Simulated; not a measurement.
# F6K2Cr, PBE: a self-consistent calculation at fixed positions

Program: an electronic-structure code (development build), plane waves with its own PAW datasets. The cell is a crystal's, with a point defect. It was generated, and needn't be a real material.

## Input

Lengths are in Å, energies in eV and positions fractional. Keys for the starting density, mixing and convergence are left out.

```yaml
crystal:
  lattice:
    - [-0.365337, 5.950858, -0.005233]
    - [2.771637, 2.979127, 4.337885]
    - [2.76477, 2.986392, -4.338452]
  atoms:
    - { symbol: F, position: [0.99718, 0.234509, 0.246076] }
    - { symbol: F, position: [0.025049, 0.772614, 0.766621] }
    - { symbol: F, position: [0.516002, 0.21579, 0.739478] }
    - { symbol: F, position: [0.518236, 0.742096, 0.224391] }
    - { symbol: F, position: [0.423205, 0.306241, 0.285074] }
    - { symbol: F, position: [0.584421, 0.694281, 0.718869] }
    - { symbol: K, position: [0.024733, 0.227991, 0.747415] }
    - { symbol: K, position: [0.990953, 0.7599, 0.252979] }
    - { symbol: Cr, position: [0.498797, 0.001281, 0.003394] }
kpoints:
  mp_grid: { grid: [4, 4, 4], shift: [0.5, 0.0, 0.0] }
magnetization:
  spin_polarized: false
scf:
  occupations: { method: fermi_dirac, width: 0.0101 }
  lower_state_search: "off"
hamiltonian:
  pseudopotentials: { kind: paw }
  xc: pbe
basis:
  ecutwfc: 420
```

## Result

- Free energy: -11306.7885 eV per cell, -1256.3098 eV per atom (its zero depends on the PAW datasets)
- Energy extrapolated to zero smearing: -11306.7793 eV per cell
- Valence electrons: 74
- k-points at the start of the run: 32
- Spin: not polarised

Electrons near each atom are the smooth valence density's integral over a sphere (radii in Å: F 0.96, K 1.40, Cr 1.40). The spheres may overlap, only waves up to 11 Å⁻¹ are summed, and the values aren't ionic charges.

| Atom | Electrons |
|---|---|
| F 1 | 6.58 |
| F 2 | 6.57 |
| F 3 | 6.59 |
| F 4 | 6.59 |
| F 5 | 6.58 |
| F 6 | 6.58 |
| K 7 | 7.81 |
| K 8 | 7.81 |
| Cr 9 | 12.88 |

Long-wave Fourier components of the smooth valence density, as its integral over the cell times exp(-iG·r), in electrons:

| h k l | d, Å | Re | Im |
|---|---|---|---|
| 1 0 1 | 4.912 | -12.5 | 0.04 |
| 1 1 0 | 4.904 | -11.9 | -0.19 |
| 0 1 0 | 4.877 | 10.9 | 0.10 |
| 0 0 1 | 4.871 | 9.86 | -0.14 |
| 0 1 -1 | 4.338 | 10.6 | -0.25 |
| 1 0 0 | 4.316 | -8.93 | 0.02 |
| 1 1 1 | 4.069 | -9.79 | -0.52 |
| 1 -1 1 | 3.063 | -6.17 | -1.10 |
| 1 1 -1 | 3.056 | -7.95 | -1.50 |
| 2 1 1 | 2.976 | 10.2 | 2.26 |
| 1 0 2 | 2.968 | -7.98 | 3.19 |
| 1 2 0 | 2.968 | -8.02 | 2.38 |
| 0 1 1 | 2.946 | 9.55 | 3.52 |
| 1 -1 2 | 2.603 | -11.4 | 0.43 |

This state isn't known to be the ground state.
